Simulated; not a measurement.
# Si2Ag2Sr, PBE: a self-consistent calculation at fixed positions

Program: an electronic-structure code (development build), plane waves with its own PAW datasets. The cell matches entry 7209362 of the Crystallography Open Database, at 0.982 times its volume per atom.

## Input

Lengths are in Å, energies in eV and positions fractional. Keys for the starting density, mixing and convergence are left out.

```yaml
crystal:
  lattice:
    - [0.0, 4.353507, 0.0]
    - [4.353507, 0.0, 0.0]
    - [2.176753, 2.176753, -5.208305]
  atoms:
    - { symbol: Si, position: [0.389, 0.389, 0.222] }
    - { symbol: Si, position: [0.611, 0.611, 0.778] }
    - { symbol: Ag, position: [0.75, 0.25, 0.5] }
    - { symbol: Ag, position: [0.25, 0.75, 0.5] }
    - { symbol: Sr, position: [0.0, 0.0, 0.0] }
kpoints:
  mp_grid: { grid: [5, 5, 4], shift: [0.5, 0.5, 0.5] }
magnetization:
  spin_polarized: false
scf:
  occupations: { method: fermi_dirac }
  lower_state_search: "off"
hamiltonian:
  pseudopotentials: { kind: paw }
  xc: pbe
basis:
  ecutwfc: 420
```

## Result

- Free energy: -19998.4474 eV per cell, -3999.6895 eV per atom (its zero depends on the PAW datasets)
- Energy extrapolated to zero smearing: -19998.4171 eV per cell
- Valence electrons: 56
- k-points at the start of the run: 30
- Spin: not polarised

Electrons near each atom are the smooth valence density's integral over a sphere (radii in Å: Si 1.40, Ag 1.40, Sr 1.40). The spheres may overlap, only waves up to 11 Å⁻¹ are summed, and the values aren't ionic charges.

| Atom | Electrons |
|---|---|
| Si 1 | 3.43 |
| Si 2 | 3.43 |
| Ag 3 | 18.20 |
| Ag 4 | 18.20 |
| Sr 5 | 8.09 |

Long-wave Fourier components of the smooth valence density, as its integral over the cell times exp(-iG·r), in electrons:

| h k l | d, Å | Re | Im |
|---|---|---|---|
| 0 0 1 | 5.208 | -24.4 | 0.00 |
| 0 1 0 | 4.017 | 3.12 | 0.00 |
| 0 1 1 | 4.017 | 3.11 | 0.00 |
| 1 0 0 | 4.017 | 3.12 | 0.00 |
| 1 0 1 | 4.017 | 3.11 | 0.00 |
| 1 1 1 | 3.078 | -18.7 | 0.00 |
| 1 -1 0 | 3.078 | -18.7 | 0.00 |
| 0 1 2 | 2.715 | 4.76 | 0.00 |
| 0 1 -1 | 2.715 | 4.76 | 0.00 |
| 1 0 2 | 2.715 | 4.76 | 0.00 |
| 1 0 -1 | 2.715 | 4.76 | 0.00 |
| 1 1 0 | 2.650 | 27.0 | 0.00 |
| 1 1 2 | 2.650 | 27.0 | 0.00 |
| 1 -1 1 | 2.650 | 27.0 | 0.00 |

This state isn't known to be the ground state.
